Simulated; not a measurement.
# Pt2Mo4, a composed functional: a self-consistent calculation at fixed positions

Program: an electronic-structure code (development build), plane waves with its own PAW datasets. The system is an isolated atom, molecule or cluster in a periodic box.

## Input

Lengths are in Å, energies in eV and positions fractional. Keys for the starting density, mixing and convergence are left out.

```yaml
crystal:
  lattice:
    - [15.353846, 0.0, 0.0]
    - [0.0, 13.340884, 0.0]
    - [0.0, 0.0, 15.557879]
  atoms:
    - { symbol: Pt, position: [0.517228234, 0.590409161, 0.488630109] }
    - { symbol: Mo, position: [0.491438882, 0.492803207, 0.351224211], spin: 2 }
    - { symbol: Pt, position: [0.479431717, 0.409590839, 0.506070506] }
    - { symbol: Mo, position: [0.355891523, 0.540697438, 0.456263161], spin: 2 }
    - { symbol: Mo, position: [0.644108477, 0.454616073, 0.550654327], spin: 2 }
    - { symbol: Mo, position: [0.495490097, 0.498888932, 0.648775789], spin: 2 }
kpoints:
  mp_grid: { grid: [1, 1, 1], shift: [0.0, 0.0, 0.0] }
magnetization:
  spin_polarized: true
scf:
  occupations: { method: fermi_dirac, width: 0.0206 }
hamiltonian:
  pseudopotentials: { kind: paw }
  xc: { exchange: { pbe: 0.72, rpbe: 0.28 }, correlation: pbesol }
basis:
  ecutwfc: 420
```

## Result

- Free energy: -44927.8872 eV per cell, -7487.9812 eV per atom (its zero depends on the PAW datasets)
- Energy extrapolated to zero smearing: -44927.8809 eV per cell
- Valence electrons: 92
- k-points at the start of the run: 1
- Spin: collinear
- Total spin moment of the cell: about 1.8 μB

Electrons near each atom are the smooth valence density's integral over a sphere (radii in Å: Pt 1.40, Mo 1.40). The spheres may overlap, only waves up to 11 Å⁻¹ are summed, and the values aren't ionic charges. The spin moments are the program's own, from other spheres that don't overlap.

| Atom | Electrons | Spin moment, μB |
|---|---|---|
| Pt 1 | 17.04 | 0.32 |
| Mo 2 | 12.42 | 2.49 |
| Pt 3 | 17.09 | 0.33 |
| Mo 4 | 12.36 | -2.53 |
| Mo 5 | 12.29 | -2.83 |
| Mo 6 | 12.36 | 2.62 |

Long-wave Fourier components of the smooth valence density, as its integral over the cell times exp(-iG·r), in electrons:

| h k l | d, Å | Re | Im |
|---|---|---|---|
| 0 0 1 | 15.558 | -77.6 | -0.02 |
| 1 0 0 | 15.354 | -79.1 | -1.48 |
| 0 1 0 | 13.341 | -82.4 | -1.09 |
| 1 0 1 | 10.928 | 59.7 | 1.36 |
| 1 0 -1 | 10.928 | 72.1 | 0.93 |
| 0 1 1 | 10.127 | 71.5 | 0.72 |
| 0 1 -1 | 10.127 | 66.0 | 0.77 |
| 1 1 0 | 10.070 | 73.8 | 2.34 |
| 1 -1 0 | 10.070 | 67.3 | 0.57 |
| 1 1 1 | 8.454 | -57.0 | -1.60 |
| 1 1 -1 | 8.454 | -64.8 | -1.80 |
| 1 -1 1 | 8.454 | -47.4 | -0.92 |
| 1 -1 -1 | 8.454 | -62.8 | -0.16 |
| 0 0 2 | 7.779 | 46.7 | 0.22 |

This state isn't known to be the ground state.
